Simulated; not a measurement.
# TlS2Cr, a composed functional: a self-consistent calculation at fixed positions

Program: an electronic-structure code (development build), plane waves with its own PAW datasets. The cell is strained, with displaced atoms. It was generated, and needn't be a real material.

## Input

Lengths are in Å, energies in eV and positions fractional. Keys for the starting density, mixing and convergence are left out.

```yaml
crystal:
  lattice:
    - [3.535514, -0.033135, -0.055453]
    - [-1.796453, 2.957609, -0.038202]
    - [-1.891843, 0.839692, 7.387013]
  atoms:
    - { symbol: Tl, position: [0.143125, 0.817138, 0.501735] }
    - { symbol: S, position: [0.329988, 0.602592, 0.144678] }
    - { symbol: Cr, position: [0.024876, 0.017228, 0.024846], spin: 3.0 }
    - { symbol: S, position: [0.525935, 0.302494, 0.800793] }
kpoints:
  mp_grid: { grid: [4, 4, 1], shift: [0, 0, 0] }
magnetization:
  spin_polarized: true
scf:
  occupations: { method: fermi_dirac }
hamiltonian:
  pseudopotentials: { kind: paw }
  xc:
    exchange: hjs_pbesol
    correlation: pbesol
    exx: { coeff: 0.16, omega: 0.251 }
basis:
  ecutwfc: 420
```

## Result

The hybrid ran on the mesh above. Its free energy and density were then corrected to a 6×6×3 mesh, by adding the change that a PBEsol run showed between the two meshes.

- Free energy: -16454.1967 eV per cell, -4113.5492 eV per atom (its zero depends on the PAW datasets)
- Valence electrons: 39
- k-points at the start of the run: 10
- Spin: collinear
- Total spin moment of the cell: about 2.9 μB

Electrons near each atom are the smooth valence density's integral over a sphere (radii in Å: Tl 1.40, S 1.32, Cr 1.40). The spheres may overlap, only waves up to 11 Å⁻¹ are summed, and the values aren't ionic charges. The spin moments are the program's own, from other spheres that don't overlap.

| Atom | Electrons | Spin moment, μB |
|---|---|---|
| Tl 1 | 11.22 | 0.01 |
| S 2 | 5.77 | -0.06 |
| Cr 3 | 13.85 | 2.39 |
| S 4 | 5.31 | -0.08 |

Long-wave Fourier components of the smooth valence density, as its integral over the cell times exp(-iG·r), in electrons:

| h k l | d, Å | Re | Im |
|---|---|---|---|
| 0 0 1 | 7.373 | 6.16 | -1.00 |
| 0 0 2 | 3.687 | 14.5 | -4.65 |
| 1 -1 -1 | 3.029 | 7.80 | 7.37 |
| 1 0 0 | 2.955 | 9.62 | -8.68 |
| 1 -1 0 | 2.942 | 6.18 | -6.42 |
| 1 0 -1 | 2.934 | 5.59 | 5.38 |
| 0 1 0 | 2.930 | 9.05 | 4.30 |
| 0 1 1 | 2.809 | 7.75 | -7.24 |
| 1 -1 -2 | 2.680 | 2.16 | -2.50 |
| 0 1 -1 | 2.644 | 2.15 | -5.63 |
| 1 0 1 | 2.585 | 1.59 | -0.13 |
| 1 0 -2 | 2.543 | 15.3 | -2.73 |
| 1 -1 1 | 2.509 | 13.6 | 4.29 |
| 0 0 3 | 2.458 | -1.16 | -5.28 |

This state isn't known to be the ground state.
